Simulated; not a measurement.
# Hg4O2, r2SCAN: a self-consistent calculation at fixed positions

Program: an electronic-structure code (development build), plane waves with its own PAW datasets. The cell is a known structure type with other elements put in, then strained and with its atoms displaced. It was generated, and needn't be a real material.

## Input

Lengths are in Å, energies in eV and positions fractional. Keys for the starting density, mixing and convergence are left out.

```yaml
crystal:
  lattice:
    - [1.626732, 2.849042, 0.100606]
    - [-1.639987, 2.856695, 0.073918]
    - [0.100161, -1.540439, 11.413341]
  atoms:
    - { symbol: Hg, position: [0.294023, 0.320285, 0.874303] }
    - { symbol: Hg, position: [0.700535, 0.706675, 0.142559] }
    - { symbol: Hg, position: [0.145478, 0.137236, 0.365349] }
    - { symbol: Hg, position: [0.896275, 0.847008, 0.637533] }
    - { symbol: O, position: [0.476567, 0.381994, 0.250538] }
    - { symbol: O, position: [0.605774, 0.603339, 0.745527] }
kpoints:
  mp_grid: { grid: [6, 6, 2], shift: [0.5, 0.0, 0.0] }
magnetization:
  spin_polarized: false
scf:
  occupations: { method: fermi_dirac, width: 0.0603 }
  lower_state_search: "off"
hamiltonian:
  pseudopotentials: { kind: paw }
  xc: r2scan
basis:
  ecutwfc: 500
```

## Result

- Free energy: -56441.7287 eV per cell, -9406.9548 eV per atom (its zero depends on the PAW datasets)
- Energy extrapolated to zero smearing: -56441.7179 eV per cell
- Valence electrons: 92
- k-points at the start of the run: 36
- Spin: not polarised

Electrons near each atom are the smooth valence density's integral over a sphere (radii in Å: Hg 1.40, O 0.95). The spheres may overlap, only waves up to 11 Å⁻¹ are summed, and the values aren't ionic charges.

| Atom | Electrons |
|---|---|
| Hg 1 | 18.50 |
| Hg 2 | 18.63 |
| Hg 3 | 18.59 |
| Hg 4 | 18.62 |
| O 5 | 5.69 |
| O 6 | 5.64 |

Long-wave Fourier components of the smooth valence density, as its integral over the cell times exp(-iG·r), in electrons:

| h k l | d, Å | Re | Im |
|---|---|---|---|
| 0 0 1 | 11.454 | 0.13 | -1.12 |
| 0 0 2 | 5.727 | -19.7 | 0.26 |
| 0 0 3 | 3.818 | 1.38 | 3.14 |
| 0 0 4 | 2.864 | -37.3 | 6.21 |
| 1 1 0 | 2.839 | -18.1 | 0.71 |
| 0 1 0 | 2.834 | -0.29 | 1.11 |
| 1 0 0 | 2.828 | 2.25 | -0.33 |
| 1 1 -1 | 2.825 | 10.3 | 0.32 |
| 0 1 -1 | 2.795 | -11.8 | 1.15 |
| 1 0 -1 | 2.769 | -16.2 | -2.58 |
| 1 0 1 | 2.722 | -13.8 | 3.54 |
| 0 1 1 | 2.710 | -17.5 | -2.70 |
| 1 1 1 | 2.691 | -30.0 | 2.62 |
| 1 1 -2 | 2.655 | -9.51 | 2.79 |

This state isn't known to be the ground state.
